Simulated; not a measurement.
# Pb4Li4N4, a composed functional: a self-consistent calculation at fixed positions

Program: an electronic-structure code (development build), plane waves with its own PAW datasets. The cell is a known structure type with other elements put in, then strained and with its atoms displaced. It was generated, and needn't be a real material.

## Input

Lengths are in Å, energies in eV and positions fractional. Keys for the starting density, mixing and convergence are left out.

```yaml
crystal:
  lattice:
    - [5.314391, 0.075997, 0.05482]
    - [0.079679, 5.506345, -0.074654]
    - [1.482737, -0.054314, 5.97094]
  atoms:
    - { symbol: Pb, position: [0.684313, 0.403348, 0.36605] }
    - { symbol: Pb, position: [0.813033, 0.919787, 0.111299] }
    - { symbol: Pb, position: [0.290844, 0.619685, 0.599949] }
    - { symbol: Pb, position: [0.216503, 0.112805, 0.89006] }
    - { symbol: Li, position: [0.26778, 0.518092, 0.066184] }
    - { symbol: Li, position: [0.242891, 0.034845, 0.422987] }
    - { symbol: Li, position: [0.770321, 0.511112, 0.916124] }
    - { symbol: Li, position: [0.763844, 0.988095, 0.574775] }
    - { symbol: "N", position: [0.958865, 0.175352, 0.225704] }
    - { symbol: "N", position: [0.552997, 0.709637, 0.298256] }
    - { symbol: "N", position: [0.010618, 0.782265, 0.824837] }
    - { symbol: "N", position: [0.481545, 0.305677, 0.677092] }
kpoints:
  mp_grid: { grid: [4, 3, 3], shift: [0.0, 0.5, 0.5] }
magnetization:
  spin_polarized: false
scf:
  occupations: { method: fermi_dirac }
  lower_state_search: "off"
hamiltonian:
  pseudopotentials: { kind: paw }
  xc: { exchange: r2scan, correlation: pbe }
basis:
  ecutwfc: 500
```

## Result

- Free energy: -50017.4236 eV per cell, -4168.1186 eV per atom (its zero depends on the PAW datasets)
- Energy extrapolated to zero smearing: -50017.3487 eV per cell
- Valence electrons: 88
- k-points at the start of the run: 19
- Spin: not polarised

Electrons near each atom are the smooth valence density's integral over a sphere (radii in Å: Pb 1.40, Li 1.40, N 1.02). The spheres may overlap, only waves up to 11 Å⁻¹ are summed, and the values aren't ionic charges.

| Atom | Electrons |
|---|---|
| Pb 1 | 13.03 |
| Pb 2 | 13.15 |
| Pb 3 | 12.74 |
| Pb 4 | 12.58 |
| Li 5 | 2.65 |
| Li 6 | 2.75 |
| Li 7 | 2.98 |
| Li 8 | 2.72 |
| N 9 | 5.31 |
| N 10 | 5.20 |
| N 11 | 5.19 |
| N 12 | 5.08 |

Long-wave Fourier components of the smooth valence density, as its integral over the cell times exp(-iG·r), in electrons:

| h k l | d, Å | Re | Im |
|---|---|---|---|
| 0 0 1 | 5.954 | 0.12 | -2.29 |
| 0 1 0 | 5.503 | 1.21 | -0.08 |
| 1 0 0 | 5.142 | -0.19 | 0.53 |
| 1 0 1 | 4.490 | 39.0 | 1.49 |
| 0 1 -1 | 4.096 | 18.6 | 0.04 |
| 0 1 1 | 3.989 | 15.8 | -1.17 |
| 1 1 0 | 3.823 | 14.2 | 1.90 |
| 1 -1 0 | 3.695 | 14.1 | -1.01 |
| 1 1 1 | 3.496 | -22.8 | -3.31 |
| 1 0 -1 | 3.482 | -7.51 | 0.45 |
| 1 -1 1 | 3.462 | 22.2 | -3.18 |
| 1 1 -1 | 2.996 | -3.78 | 4.08 |
| 0 0 2 | 2.977 | -2.07 | 1.74 |
| 1 0 2 | 2.914 | 0.10 | -4.13 |

This state isn't known to be the ground state.
